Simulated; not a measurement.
# Si2Ge4, r2SCAN: a self-consistent calculation at fixed positions

Program: an electronic-structure code (development build), plane waves with its own PAW datasets. The cell is a known structure type with other elements put in, at an estimated volume. It was generated, and needn't be a real material.

## Input

Lengths are in Å, energies in eV and positions fractional. Keys for the starting density, mixing and convergence are left out.

```yaml
crystal:
  lattice:
    - [0.0, 4.211639, 0.0]
    - [4.211639, 0.0, 0.0]
    - [2.10582, 2.10582, -6.523834]
  atoms:
    - { symbol: Si, position: [0.0, 0.0, 0.0] }
    - { symbol: Si, position: [0.75, 0.25, 0.5] }
    - { symbol: Ge, position: [0.415, 0.415, 0.17] }
    - { symbol: Ge, position: [0.165, 0.665, 0.67] }
    - { symbol: Ge, position: [0.335, 0.835, 0.33] }
    - { symbol: Ge, position: [0.585, 0.585, 0.83] }
kpoints:
  mp_grid: { grid: [5, 5, 3], shift: [0.5, 0.5, 0.5] }
magnetization:
  spin_polarized: false
scf:
  occupations: { method: gaussian, width: 0.0197 }
  lower_state_search: "off"
hamiltonian:
  pseudopotentials: { kind: paw }
  xc: r2scan
basis:
  ecutwfc: 500
```

## Result

- Free energy: -18483.4370 eV per cell, -3080.5728 eV per atom (its zero depends on the PAW datasets)
- Energy extrapolated to zero smearing: -18483.4366 eV per cell
- Valence electrons: 64
- k-points at the start of the run: 24
- Spin: not polarised

Electrons near each atom are the smooth valence density's integral over a sphere (radii in Å: Si 1.40, Ge 1.40). The spheres may overlap, only waves up to 11 Å⁻¹ are summed, and the values aren't ionic charges.

| Atom | Electrons |
|---|---|
| Si 1 | 2.75 |
| Si 2 | 2.75 |
| Ge 3 | 13.26 |
| Ge 4 | 13.26 |
| Ge 5 | 13.26 |
| Ge 6 | 13.26 |

Long-wave Fourier components of the smooth valence density, as its integral over the cell times exp(-iG·r), in electrons:

| h k l | d, Å | Re | Im |
|---|---|---|---|
| 0 1 0 | 4.008 | -17.3 | 17.3 |
| 1 0 0 | 4.008 | -17.3 | -17.3 |
| 0 1 1 | 4.008 | -17.2 | -17.2 |
| 1 0 1 | 4.008 | -17.2 | 17.2 |
| 0 0 2 | 3.262 | -19.2 | 0.00 |
| 0 1 2 | 3.026 | 1.63 | -1.63 |
| 0 1 -1 | 3.026 | 1.63 | 1.63 |
| 1 0 2 | 3.026 | 1.63 | 1.63 |
| 1 0 -1 | 3.026 | 1.63 | -1.63 |
| 1 -1 1 | 2.709 | 18.8 | 0.00 |
| 1 -1 -1 | 2.709 | 18.8 | 0.00 |
| 1 1 0 | 2.709 | 18.9 | 0.00 |
| 1 1 2 | 2.709 | 18.9 | 0.00 |
| 0 1 3 | 2.218 | 14.2 | 14.2 |

This state isn't known to be the ground state.
